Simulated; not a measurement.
# F12Sn2Fe, a composed functional: a self-consistent calculation at fixed positions

Program: an electronic-structure code (development build), plane waves with its own PAW datasets. The cell is a known structure type with other elements put in, then strained and with its atoms displaced. It was generated, and needn't be a real material.

## Input

Lengths are in Å, energies in eV and positions fractional. Keys for the starting density, mixing and convergence are left out.

```yaml
crystal:
  lattice:
    - [5.059549, -0.076923, 0.021517]
    - [2.429474, 4.880763, 0.100962]
    - [0.120952, 2.846135, 8.180083]
  atoms:
    - { symbol: F, position: [0.959961, 0.239112, 0.575729] }
    - { symbol: F, position: [0.045991, 0.755509, 0.434645] }
    - { symbol: F, position: [0.981126, 0.236844, 0.8647] }
    - { symbol: F, position: [0.030721, 0.757046, 0.136917] }
    - { symbol: Sn, position: [0.216562, 0.003487, 0.750567] }
    - { symbol: Sn, position: [0.76839, 0.016966, 0.242672] }
    - { symbol: F, position: [0.525681, 0.766137, 0.934245] }
    - { symbol: F, position: [0.490213, 0.232194, 0.070269] }
    - { symbol: Fe, position: [0.515648, 0.498184, 0.497071] }
    - { symbol: F, position: [0.479438, 0.773375, 0.624337] }
    - { symbol: F, position: [0.537295, 0.219145, 0.375326] }
    - { symbol: F, position: [0.055215, 0.769249, 0.787117] }
    - { symbol: F, position: [0.953731, 0.230469, 0.209527] }
    - { symbol: F, position: [0.415517, 0.234677, 0.693567] }
    - { symbol: F, position: [0.588656, 0.763146, 0.313872] }
kpoints:
  mp_grid: { grid: [4, 4, 3], shift: [0.5, 0.5, 0.0] }
magnetization:
  spin_polarized: false
scf:
  occupations: { method: gaussian, width: 0.1026 }
  lower_state_search: "off"
hamiltonian:
  pseudopotentials: { kind: paw }
  xc: { exchange: r2scan, correlation: pbesol }
basis:
  ecutwfc: 500
```

## Result

- Free energy: -26314.3784 eV per cell, -1754.2919 eV per atom (its zero depends on the PAW datasets)
- Energy extrapolated to zero smearing: -26314.3004 eV per cell
- Valence electrons: 128
- k-points at the start of the run: 24
- Spin: not polarised

Electrons near each atom are the smooth valence density's integral over a sphere (radii in Å: F 0.96, Sn 1.40, Fe 1.40). The spheres may overlap, only waves up to 11 Å⁻¹ are summed, and the values aren't ionic charges.

| Atom | Electrons |
|---|---|
| F 1 | 6.91 |
| F 2 | 6.79 |
| F 3 | 6.73 |
| F 4 | 6.67 |
| Sn 5 | 14.33 |
| Sn 6 | 14.20 |
| F 7 | 6.67 |
| F 8 | 6.82 |
| Fe 9 | 15.25 |
| F 10 | 6.75 |
| F 11 | 6.80 |
| F 12 | 6.86 |
| F 13 | 6.86 |
| F 14 | 6.80 |
| F 15 | 6.80 |

Long-wave Fourier components of the smooth valence density, as its integral over the cell times exp(-iG·r), in electrons:

| h k l | d, Å | Re | Im |
|---|---|---|---|
| 0 0 1 | 8.126 | -16.3 | 0.07 |
| 0 1 1 | 4.786 | 12.8 | -0.14 |
| 0 1 0 | 4.614 | 15.1 | -1.41 |
| 1 0 0 | 4.515 | -8.61 | 1.81 |
| 1 1 0 | 4.356 | 19.1 | -1.19 |
| 1 0 -1 | 4.216 | -13.2 | -2.42 |
| 1 1 1 | 4.177 | 14.0 | 0.61 |
| 0 0 2 | 4.063 | -12.4 | -0.90 |
| 0 1 2 | 3.763 | -40.3 | 1.05 |
| 1 0 1 | 3.724 | 39.5 | 0.38 |
| 1 1 -1 | 3.572 | -37.3 | 2.03 |
| 0 1 -1 | 3.523 | 12.5 | -0.92 |
| 1 1 2 | 3.293 | 10.9 | -1.22 |
| 1 0 -2 | 3.265 | -15.0 | 2.67 |

This state isn't known to be the ground state.
